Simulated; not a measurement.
# La2O2Te, r2SCAN: a self-consistent calculation at fixed positions

Program: an electronic-structure code (development build), plane waves with its own PAW datasets. The cell is strained, with displaced atoms. It was generated, and needn't be a real material.

## Input

Lengths are in Å, energies in eV and positions fractional. Keys for the starting density, mixing and convergence are left out.

```yaml
crystal:
  lattice:
    - [0.010511, 4.198114, 0.035736]
    - [3.947148, 0.010511, 0.024388]
    - [1.940051, 2.04749, -6.215818]
  atoms:
    - { symbol: La, position: [0.348075, 0.338001, 0.331976] }
    - { symbol: La, position: [0.668309, 0.698419, 0.674019] }
    - { symbol: O, position: [0.759613, 0.254888, 0.498227] }
    - { symbol: O, position: [0.252666, 0.732553, 0.505014] }
    - { symbol: Te, position: [0.990886, 0.98972, 0.00592] }
kpoints:
  mp_grid: { grid: [5, 5, 3], shift: [0.0, 0.5, 0.5] }
magnetization:
  spin_polarized: false
scf:
  occupations: { method: fermi_dirac, width: 0.0832 }
  lower_state_search: "off"
hamiltonian:
  pseudopotentials: { kind: paw }
  xc: r2scan
basis:
  ecutwfc: 500
```

## Result

- Free energy: -20671.9570 eV per cell, -4134.3914 eV per atom (its zero depends on the PAW datasets)
- Energy extrapolated to zero smearing: -20671.9570 eV per cell
- Valence electrons: 50
- k-points at the start of the run: 38
- Spin: not polarised

Electrons near each atom are the smooth valence density's integral over a sphere (radii in Å: La 1.40, O 0.95, Te 1.40). The spheres may overlap, only waves up to 11 Å⁻¹ are summed, and the values aren't ionic charges.

| Atom | Electrons |
|---|---|
| La 1 | 8.40 |
| La 2 | 8.38 |
| O 3 | 5.83 |
| O 4 | 5.82 |
| Te 5 | 14.25 |

Long-wave Fourier components of the smooth valence density, as the integral over the cell of the density times exp(-iG·r), in electrons:

| h k l | d, Å | Re | Im |
|---|---|---|---|
| 0 0 1 | 6.245 | -5.36 | -0.26 |
| 1 0 0 | 4.000 | 5.61 | 0.99 |
| 1 0 1 | 3.958 | 5.94 | 0.65 |
| 0 1 0 | 3.777 | 5.88 | 1.25 |
| 0 1 1 | 3.750 | 5.25 | 1.20 |
| 0 0 2 | 3.122 | 14.4 | -0.74 |
| 1 0 -1 | 2.982 | 17.0 | 0.64 |
| 1 0 2 | 2.930 | 16.8 | -0.83 |
| 1 1 1 | 2.883 | 7.47 | -0.53 |
| 0 1 -1 | 2.882 | 17.4 | 0.25 |
| 1 -1 0 | 2.868 | 7.51 | 1.09 |
| 0 1 2 | 2.847 | 16.0 | -1.19 |
| 1 1 0 | 2.639 | 13.2 | 1.58 |
| 1 -1 -1 | 2.610 | 14.2 | -0.51 |

This state isn't known to be the ground state.
